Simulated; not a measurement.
# Bi4K2Be4, a composed functional: a self-consistent calculation at fixed positions

Program: an electronic-structure code (development build), plane waves with its own PAW datasets. The cell is a known structure type with other elements put in, at an estimated volume, with no exact symmetry. It was generated, and needn't be a real material.

## Input

Lengths are in Å, energies in eV and positions fractional. Keys for the starting density, mixing and convergence are left out.

```yaml
crystal:
  lattice:
    - [4.66560043, -0.08248361, 0.06733927]
    - [-0.08248361, 4.72502544, -0.13921385]
    - [0.16616956, -0.34353133, 11.60855571]
  atoms:
    - { symbol: Bi, position: [0.168819, 0.252821, 0.358271] }
    - { symbol: Bi, position: [0.815504, 0.754565, 0.65345] }
    - { symbol: K, position: [0.241086, 0.200005, 0.74418] }
    - { symbol: K, position: [0.762797, 0.730489, 0.238712] }
    - { symbol: Be, position: [0.280719, 0.234699, 0.117485] }
    - { symbol: Be, position: [0.684443, 0.728585, 0.886258] }
    - { symbol: Bi, position: [0.743387, 0.229339, 0.018941] }
    - { symbol: Bi, position: [0.274093, 0.829691, 0.984257] }
    - { symbol: Be, position: [0.740525, 0.229526, 0.491718] }
    - { symbol: Be, position: [0.279169, 0.765228, 0.484226] }
kpoints:
  mp_grid: { grid: [4, 4, 2], shift: [0.5, 0.0, 0.5] }
magnetization:
  spin_polarized: false
scf:
  occupations: { method: fermi_dirac }
  lower_state_search: "off"
hamiltonian:
  pseudopotentials: { kind: paw }
  xc: { exchange: r2scan, correlation: pbesol }
basis:
  ecutwfc: 500
```

## Result

- Free energy: -53166.1645 eV per cell, -5316.6164 eV per atom (its zero depends on the PAW datasets)
- Energy extrapolated to zero smearing: -53166.1136 eV per cell
- Valence electrons: 86
- k-points at the start of the run: 16
- Spin: not polarised

Electrons near each atom are the smooth valence density's integral over a sphere (radii in Å: Bi 1.40, K 1.40, Be 1.31). The spheres may overlap, only waves up to 11 Å⁻¹ are summed, and the values aren't ionic charges.

| Atom | Electrons |
|---|---|
| Bi 1 | 12.96 |
| Bi 2 | 12.90 |
| K 3 | 7.89 |
| K 4 | 7.87 |
| Be 5 | 1.76 |
| Be 6 | 1.72 |
| Bi 7 | 13.03 |
| Bi 8 | 13.13 |
| Be 9 | 1.30 |
| Be 10 | 1.23 |

Long-wave Fourier components of the smooth valence density, as its integral over the cell times exp(-iG·r), in electrons:

| h k l | d, Å | Re | Im |
|---|---|---|---|
| 0 0 1 | 11.590 | 10.7 | 0.08 |
| 0 0 2 | 5.795 | 5.66 | -1.25 |
| 0 1 0 | 4.717 | 8.46 | -1.01 |
| 1 0 0 | 4.662 | 7.79 | 0.53 |
| 0 1 -1 | 4.460 | 14.6 | -3.31 |
| 1 0 1 | 4.367 | -9.77 | 0.04 |
| 1 0 -1 | 4.285 | -6.40 | 1.91 |
| 0 1 1 | 4.283 | -2.14 | 3.50 |
| 0 0 3 | 3.863 | 34.3 | -3.04 |
| 0 1 -2 | 3.767 | -8.69 | -2.55 |
| 1 0 2 | 3.682 | 14.3 | -0.69 |
| 1 0 -2 | 3.585 | -24.2 | -1.70 |
| 0 1 2 | 3.558 | 17.5 | -2.39 |
| 1 -1 0 | 3.373 | 9.49 | -3.55 |

This state isn't known to be the ground state.
